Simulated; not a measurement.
# FRbAs2, r2SCAN: a self-consistent calculation at fixed positions

Program: an electronic-structure code (development build), plane waves with its own PAW datasets. The cell is a known structure type with other elements put in, at an estimated volume. It was generated, and needn't be a real material.

## Input

Lengths are in Å, energies in eV and positions fractional. Keys for the starting density, mixing and convergence are left out.

```yaml
crystal:
  lattice:
    - [4.045449, 0.0, 0.0]
    - [-2.022725, 3.503464, 0.0]
    - [-2.022725, 1.167821, 7.344502]
  atoms:
    - { symbol: F, position: [0.0, 0.0, 0.0] }
    - { symbol: Rb, position: [0.5, 0.5, 0.5] }
    - { symbol: As, position: [0.26396, 0.73604, 0.79188] }
    - { symbol: As, position: [0.73604, 0.26396, 0.20812] }
kpoints:
  mp_grid: { grid: [5, 5, 3], shift: [0.0, 0.0, 0.0] }
magnetization:
  spin_polarized: false
scf:
  occupations: { method: tetrahedron }
  lower_state_search: "off"
hamiltonian:
  pseudopotentials: { kind: paw }
  xc: r2scan
basis:
  ecutwfc: 500
```

## Result

- Free energy: -13810.9489 eV per cell, -3452.7372 eV per atom (its zero depends on the PAW datasets)
- Valence electrons: 46
- k-points at the start of the run: 24
- Spin: not polarised

Electrons near each atom are the smooth valence density's integral over a sphere (radii in Å: F 0.96, Rb 1.40, As 1.40). The spheres may overlap, only waves up to 11 Å⁻¹ are summed, and the values aren't ionic charges.

| Atom | Electrons |
|---|---|
| F 1 | 6.56 |
| Rb 2 | 7.56 |
| As 3 | 13.49 |
| As 4 | 13.49 |

Long-wave Fourier components of the smooth valence density, as its integral over the cell times exp(-iG·r), in electrons:

| h k l | d, Å | Re | Im |
|---|---|---|---|
| 0 0 1 | 7.345 | 6.41 | 0.00 |
| 0 0 2 | 3.672 | -8.18 | 0.00 |
| 0 1 0 | 3.460 | -0.90 | 0.00 |
| 1 -1 -1 | 3.460 | -0.91 | 0.00 |
| 1 0 0 | 3.460 | -0.90 | 0.00 |
| 0 1 1 | 3.339 | -10.4 | 0.00 |
| 1 0 -1 | 3.339 | -10.4 | 0.00 |
| 1 -1 0 | 3.339 | -10.4 | 0.00 |
| 0 1 -1 | 2.956 | 28.0 | 0.00 |
| 1 -1 -2 | 2.956 | 28.0 | 0.00 |
| 1 0 1 | 2.956 | 28.0 | 0.00 |
| 0 1 2 | 2.742 | -6.29 | 0.00 |
| 1 0 -2 | 2.742 | -6.29 | 0.00 |
| 1 -1 1 | 2.742 | -6.29 | 0.00 |

This state isn't known to be the ground state.
